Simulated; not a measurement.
# SnRb2I6, a composed functional: a self-consistent calculation at fixed positions

Program: an electronic-structure code (development build), plane waves with its own PAW datasets. The cell matches entry 1010052 of the Crystallography Open Database, at 1.044 times its volume per atom.

## Input

Lengths are in Å, energies in eV and positions fractional. Keys for the starting density, mixing and convergence are left out.

```yaml
crystal:
  lattice:
    - [0.0, 5.883183, 5.883183]
    - [5.883183, 0.0, 5.883183]
    - [5.883183, 5.883183, 0.0]
  atoms:
    - { symbol: Sn, position: [0.0, 0.0, 0.0] }
    - { symbol: Rb, position: [0.25, 0.25, 0.25] }
    - { symbol: Rb, position: [0.75, 0.75, 0.75] }
    - { symbol: I, position: [0.755, 0.245, 0.245] }
    - { symbol: I, position: [0.245, 0.755, 0.245] }
    - { symbol: I, position: [0.245, 0.755, 0.755] }
    - { symbol: I, position: [0.755, 0.245, 0.755] }
    - { symbol: I, position: [0.245, 0.245, 0.755] }
    - { symbol: I, position: [0.755, 0.755, 0.245] }
kpoints:
  mp_grid: { grid: [3, 3, 3], shift: [0.0, 0.0, 0.0] }
magnetization:
  spin_polarized: false
scf:
  occupations: { method: fermi_dirac }
  lower_state_search: "off"
hamiltonian:
  pseudopotentials: { kind: paw }
  xc: { exchange: r2scan, correlation: pbe }
basis:
  ecutwfc: 500
```

## Result

- Free energy: -57768.6913 eV per cell, -6418.7435 eV per atom (its zero depends on the PAW datasets)
- Energy extrapolated to zero smearing: -57768.6876 eV per cell
- Valence electrons: 134
- k-points at the start of the run: 4
- Spin: not polarised

Electrons near each atom are the smooth valence density's integral over a sphere (radii in Å: Sn 1.40, Rb 1.40, I 1.40). The spheres may overlap, only waves up to 11 Å⁻¹ are summed, and the values aren't ionic charges.

| Atom | Electrons |
|---|---|
| Sn 1 | 11.99 |
| Rb 2 | 7.44 |
| Rb 3 | 7.44 |
| I 4 | 15.10 |
| I 5 | 15.10 |
| I 6 | 15.10 |
| I 7 | 15.10 |
| I 8 | 15.10 |
| I 9 | 15.10 |

Long-wave Fourier components of the smooth valence density, as its integral over the cell times exp(-iG·r), in electrons:

| h k l | d, Å | Re | Im |
|---|---|---|---|
| 0 1 0 | 6.793 | 15.0 | 0.00 |
| 1 0 0 | 6.793 | 15.0 | 0.00 |
| 0 0 1 | 6.793 | 15.0 | 0.00 |
| 1 1 1 | 6.793 | 15.0 | 0.00 |
| 0 1 1 | 5.883 | 27.0 | 0.00 |
| 1 0 1 | 5.883 | 27.0 | 0.00 |
| 1 1 0 | 5.883 | 27.0 | 0.00 |
| 0 1 -1 | 4.160 | -4.09 | 0.00 |
| 1 0 -1 | 4.160 | -4.09 | 0.00 |
| 1 1 2 | 4.160 | -4.09 | 0.00 |
| 1 2 1 | 4.160 | -4.09 | 0.00 |
| 1 -1 0 | 4.160 | -4.09 | 0.00 |
| 2 1 1 | 4.160 | -4.09 | 0.00 |
| 0 1 2 | 3.548 | 8.40 | 0.00 |

This state isn't known to be the ground state.
